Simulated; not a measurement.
# MnCu2S4, r2SCAN: a self-consistent calculation at fixed positions

Program: an electronic-structure code (development build), plane waves with its own PAW datasets. The cell is a known structure type with other elements put in, at an estimated volume. It was generated, and needn't be a real material.

## Input

Lengths are in Å, energies in eV and positions fractional. Keys for the starting density, mixing and convergence are left out.

```yaml
crystal:
  lattice:
    - [0.0, 3.45761802, 0.0]
    - [5.98871213, 0.0, 0.0]
    - [-2.98386296, 1.72880952, -6.00982757]
  atoms:
    - { symbol: Mn, position: [0.0, 0.0, 0.0] }
    - { symbol: Cu, position: [0.25, 0.75, 0.5] }
    - { symbol: Cu, position: [0.75, 0.25, 0.5] }
    - { symbol: S, position: [0.375, 0.95833, 0.25] }
    - { symbol: S, position: [0.625, 0.04167, 0.75] }
    - { symbol: S, position: [0.875, 0.45833, 0.25] }
    - { symbol: S, position: [0.125, 0.54167, 0.75] }
kpoints:
  mp_grid: { grid: [5, 4, 3], shift: [0.0, 0.0, 0.0] }
magnetization:
  spin_polarized: true
scf:
  occupations: { method: fermi_dirac }
hamiltonian:
  pseudopotentials: { kind: paw }
  xc: r2scan
basis:
  ecutwfc: 500
```

## Result

- Free energy: -20791.4986 eV per cell, -2970.2141 eV per atom (its zero depends on the PAW datasets)
- Energy extrapolated to zero smearing: -20791.4302 eV per cell
- Valence electrons: 77
- k-points at the start of the run: 31
- Spin: collinear
- Total spin moment of the cell: about 1.5 μB

Electrons near each atom are the smooth valence density's integral over a sphere (radii in Å: Mn 1.40, Cu 1.40, S 1.32). The spheres may overlap, only waves up to 11 Å⁻¹ are summed, and the values aren't ionic charges. The spin moments are the program's own, from other spheres that don't overlap.

| Atom | Electrons | Spin moment, μB |
|---|---|---|
| Mn 1 | 14.05 | 3.77 |
| Cu 2 | 18.36 | -0.40 |
| Cu 3 | 18.36 | -0.40 |
| S 4 | 5.35 | -0.24 |
| S 5 | 5.35 | -0.24 |
| S 6 | 5.22 | -0.44 |
| S 7 | 5.22 | -0.44 |

Long-wave Fourier components of the smooth valence density, as its integral over the cell times exp(-iG·r), in electrons:

| h k l | d, Å | Re | Im |
|---|---|---|---|
| 0 0 1 | 6.010 | -21.7 | 0.00 |
| 0 1 0 | 5.364 | 12.9 | 0.00 |
| 0 1 -1 | 5.356 | 13.0 | 0.00 |
| 0 1 1 | 3.333 | 10.8 | 0.00 |
| 0 1 -2 | 3.327 | 10.7 | 0.00 |
| 1 0 0 | 3.323 | 10.8 | 0.00 |
| 1 0 1 | 3.323 | 10.8 | 0.00 |
| 0 0 2 | 3.005 | 28.9 | 0.00 |
| 1 1 0 | 2.994 | 34.1 | 0.00 |
| 1 -1 1 | 2.994 | 34.1 | 0.00 |
| 0 2 -1 | 2.994 | 34.1 | 0.00 |
| 0 2 0 | 2.682 | -10.7 | 0.00 |
| 1 1 1 | 2.681 | -25.1 | 0.00 |
| 1 -1 0 | 2.681 | -25.1 | 0.00 |

This state isn't known to be the ground state.
